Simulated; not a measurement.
# Mn3Rh3As3, BLYP with spin-orbit coupling: a self-consistent calculation at fixed positions

Program: an electronic-structure code (development build), plane waves with its own PAW datasets. The cell is strained, with displaced atoms. It was generated, and needn't be a real material.

## Input

Lengths are in Å, energies in eV and positions fractional. Keys for the starting density, mixing and convergence are left out.

```yaml
crystal:
  lattice:
    - [6.510455, 0.069311, -0.027247]
    - [-3.195202, 5.551182, -0.047762]
    - [-0.015612, -0.040613, 3.71405]
  atoms:
    - { symbol: Mn, position: [0.553281, 0.981564, 0.534451] }
    - { symbol: Mn, position: [0.445385, 0.480366, 0.550086] }
    - { symbol: Mn, position: [0.962548, 0.576915, 0.527544] }
    - { symbol: Rh, position: [0.264621, 0.024154, 0.916416] }
    - { symbol: Rh, position: [0.732287, 0.761935, 0.087244] }
    - { symbol: Rh, position: [0.988231, 0.246353, 0.975821] }
    - { symbol: As, position: [0.013878, 0.026525, 0.537726] }
    - { symbol: As, position: [0.31074, 0.653902, 0.02477] }
    - { symbol: As, position: [0.668873, 0.393429, 0.909786] }
kpoints:
  mp_grid: { grid: [3, 3, 5], shift: [0.5, 0.5, 0.5] }
magnetization:
  noncollinear: true
  spin_orbit: true
scf:
  occupations: { method: fermi_dirac }
hamiltonian:
  pseudopotentials: { kind: paw_fr }
  xc: blyp
basis:
  ecutwfc: 420
```

## Result

- Free energy: -45572.8402 eV per cell, -5063.6489 eV per atom (its zero depends on the PAW datasets)
- Energy extrapolated to zero smearing: -45572.5456 eV per cell
- Valence electrons: 141
- k-points at the start of the run: 23
- Spin: spinor wavefunctions, with every site's spin moment under 0.01 μB

Electrons near each atom are the smooth valence density's integral over a sphere (radii in Å: Mn 1.40, Rh 1.40, As 1.40). The spheres may overlap, only waves up to 11 Å⁻¹ are summed, and the values aren't ionic charges.

| Atom | Electrons |
|---|---|
| Mn 1 | 14.33 |
| Mn 2 | 14.69 |
| Mn 3 | 14.50 |
| Rh 4 | 16.61 |
| Rh 5 | 16.64 |
| Rh 6 | 16.60 |
| As 7 | 14.94 |
| As 8 | 14.46 |
| As 9 | 14.74 |

Long-wave Fourier components of the smooth valence density, as the integral over the cell of the density times exp(-iG·r), in electrons:

| h k l | d, Å | Re | Im |
|---|---|---|---|
| 1 0 0 | 5.676 | 1.32 | 2.23 |
| 0 1 0 | 5.584 | -0.61 | 4.32 |
| 1 -1 0 | 5.572 | 9.34 | 1.69 |
| 0 0 1 | 3.713 | 9.47 | 16.9 |
| 1 1 0 | 3.261 | 5.71 | -17.5 |
| 2 -1 0 | 3.255 | 6.75 | 5.84 |
| 1 -2 0 | 3.202 | 6.26 | 2.01 |
| 1 0 -1 | 3.134 | -4.86 | -1.44 |
| 0 1 -1 | 3.124 | -15.8 | -4.62 |
| 1 -1 1 | 3.096 | 10.7 | -0.81 |
| 1 -1 -1 | 3.084 | -11.3 | 5.62 |
| 1 0 1 | 3.082 | 5.09 | -4.18 |
| 0 1 1 | 3.061 | 9.61 | -1.83 |
| 2 0 0 | 2.838 | 12.2 | 2.60 |

A later search on this cell and these settings reached a state 303 meV per atom lower, so the state above isn't the ground state.
